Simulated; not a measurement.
# Y3Ag3Mg3, PBE: a self-consistent calculation at fixed positions

Program: an electronic-structure code (development build), plane waves with its own PAW datasets. The cell is strained, with displaced atoms. It was generated, and needn't be a real material.

## Input

Lengths are in Å, energies in eV and positions fractional. Keys for the starting density, mixing and convergence are left out.

```yaml
crystal:
  lattice:
    - [3.896033, 6.894752, -0.15411]
    - [-4.147804, 7.040112, -0.129868]
    - [-0.013094, -0.088558, 3.998932]
  atoms:
    - { symbol: "Y", position: [0.599885, 0.413019, 0.519124] }
    - { symbol: "Y", position: [0.407211, 0.007302, 0.502252] }
    - { symbol: "Y", position: [0.997902, 0.595104, 0.499739] }
    - { symbol: Ag, position: [0.322344, 0.342307, 0.988916] }
    - { symbol: Ag, position: [0.673711, 0.654872, 0.996736] }
    - { symbol: Ag, position: [0.013797, 0.002304, 0.523358] }
    - { symbol: Mg, position: [0.245759, 0.749661, 0.997553] }
    - { symbol: Mg, position: [0.750904, 0.998085, 0.013034] }
    - { symbol: Mg, position: [0.004621, 0.242912, 0.983278] }
kpoints:
  mp_grid: { grid: [3, 3, 5], shift: [0.5, 0.5, 0.5] }
magnetization:
  spin_polarized: false
scf:
  occupations: { method: fermi_dirac }
  lower_state_search: "off"
hamiltonian:
  pseudopotentials: { kind: paw }
  xc: pbe
basis:
  ecutwfc: 420
```

## Result

- Free energy: -40091.6045 eV per cell, -4454.6227 eV per atom (its zero depends on the PAW datasets)
- Energy extrapolated to zero smearing: -40091.4778 eV per cell
- Valence electrons: 120
- k-points at the start of the run: 23
- Spin: not polarised

Electrons near each atom are the smooth valence density's integral over a sphere (radii in Å: Y 1.40, Ag 1.40, Mg 1.40). The spheres may overlap, only waves up to 11 Å⁻¹ are summed, and the values aren't ionic charges.

| Atom | Electrons |
|---|---|
| Y 1 | 8.74 |
| Y 2 | 8.73 |
| Y 3 | 8.74 |
| Ag 4 | 18.09 |
| Ag 5 | 18.11 |
| Ag 6 | 18.14 |
| Mg 7 | 8.93 |
| Mg 8 | 8.89 |
| Mg 9 | 8.96 |

Long-wave Fourier components of the smooth valence density, as its integral over the cell times exp(-iG·r), in electrons:

| h k l | d, Å | Re | Im |
|---|---|---|---|
| 0 1 0 | 7.074 | 1.28 | -0.34 |
| 1 1 0 | 6.959 | 2.97 | -2.25 |
| 1 0 0 | 6.855 | 5.19 | -1.51 |
| 1 2 0 | 4.083 | 26.9 | 1.93 |
| 1 -1 0 | 4.020 | 28.9 | 0.47 |
| 0 0 1 | 3.996 | 18.5 | 4.79 |
| 2 1 0 | 3.957 | 28.8 | -3.50 |
| 0 2 0 | 3.537 | 6.88 | -1.96 |
| 1 1 -1 | 3.531 | -16.8 | -0.64 |
| 0 1 -1 | 3.502 | -19.0 | -0.03 |
| 1 0 -1 | 3.494 | -15.8 | -1.05 |
| 2 2 0 | 3.480 | 2.91 | -4.56 |
| 0 1 1 | 3.457 | -15.5 | 0.46 |
| 2 0 0 | 3.427 | -0.22 | -3.58 |

This state isn't known to be the ground state.
